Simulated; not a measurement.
# S4GeHgCu2, PBE +U: a self-consistent calculation at fixed positions

Program: an electronic-structure code (development build), plane waves with its own PAW datasets. The cell is a slab in vacuum. It was generated, and needn't be a real material.

## Input

Lengths are in Å, energies in eV and positions fractional. Keys for the starting density, mixing and convergence are left out.

```yaml
crystal:
  lattice:
    - [10.121077, 0.0, 0.0]
    - [1.514424, -5.267848, 0.0]
    - [0.0, 0.0, 19.67597242]
  atoms:
    - { symbol: S, position: [0.152463, 0.182705, 0.55178468] }
    - { symbol: S, position: [0.522454, 0.000677, 0.507888] }
    - { symbol: S, position: [0.896339, 0.779107, 0.47458143] }
    - { symbol: S, position: [0.300606, 0.579384, 0.43199898] }
    - { symbol: Ge, position: [0.327297, 0.330941, 0.52924267] }
    - { symbol: Hg, position: [0.084941, 0.957858, 0.45414218] }
    - { symbol: Cu, position: [0.710551, 0.119518, 0.49054928] }
    - { symbol: Cu, position: [0.947752, 0.518538, 0.56800102] }
kpoints:
  mp_grid: { grid: [2, 4, 1], shift: [0.0, 0.0, 0.0] }
magnetization:
  spin_polarized: false
scf:
  occupations: { method: cold, width: 0.0887 }
hamiltonian:
  pseudopotentials: { kind: paw }
  xc: pbe
  hubbard:
    projectors: all-electron-ortho-atomic
    sites: [{ species: Cu, l: d, u_eff: 6.33 }]
efield:
  axis: 3
  dipole_correction: true
  amplitude: -0.129
basis:
  ecutwfc: 420
```

## Result

- Free energy: -34963.5141 eV per cell, -4370.4393 eV per atom (its zero depends on the PAW datasets)
- Energy extrapolated to zero smearing: -34963.5141 eV per cell
- Valence electrons: 96
- k-points at the start of the run: 6
- Spin: not polarised

Electrons near each atom are the smooth valence density's integral over a sphere (radii in Å: S 1.32, Ge 1.40, Hg 1.40, Cu 1.40). The spheres may overlap, only waves up to 11 Å⁻¹ are summed, and the values aren't ionic charges.

| Atom | Electrons |
|---|---|
| S 1 | 5.37 |
| S 2 | 5.20 |
| S 3 | 5.30 |
| S 4 | 5.13 |
| Ge 5 | 12.95 |
| Hg 6 | 18.57 |
| Cu 7 | 18.44 |
| Cu 8 | 18.27 |

Eigenvalues of the Hubbard occupation matrices (for one spin):

- Cu 7 3d: 0.98 0.99 0.99 1.00 1.00
- Cu 8 3d: 0.99 0.99 0.99 1.00 1.00

Long-wave Fourier components of the smooth valence density, as its integral over the cell times exp(-iG·r), in electrons:

| h k l | d, Å | Re | Im |
|---|---|---|---|
| 0 0 1 | 19.676 | -91.1 | 2.39 |
| 0 0 2 | 9.838 | 77.7 | -4.11 |
| 1 0 0 | 9.727 | 23.3 | -3.29 |
| 1 0 1 | 8.720 | -23.1 | 4.93 |
| 1 0 -1 | 8.720 | -18.7 | -0.10 |
| 1 0 2 | 6.917 | 17.8 | -4.00 |
| 1 0 -2 | 6.917 | 10.9 | 3.90 |
| 0 0 3 | 6.559 | -58.8 | 4.66 |
| 1 0 3 | 5.438 | -8.36 | 0.48 |
| 1 0 -3 | 5.438 | -1.83 | -6.74 |
| 1 1 0 | 5.284 | -4.66 | 21.2 |
| 0 1 0 | 5.268 | 9.35 | -13.1 |
| 1 1 1 | 5.103 | 6.33 | -36.2 |
| 1 1 -1 | 5.103 | 1.28 | -6.07 |

This state isn't known to be the ground state.
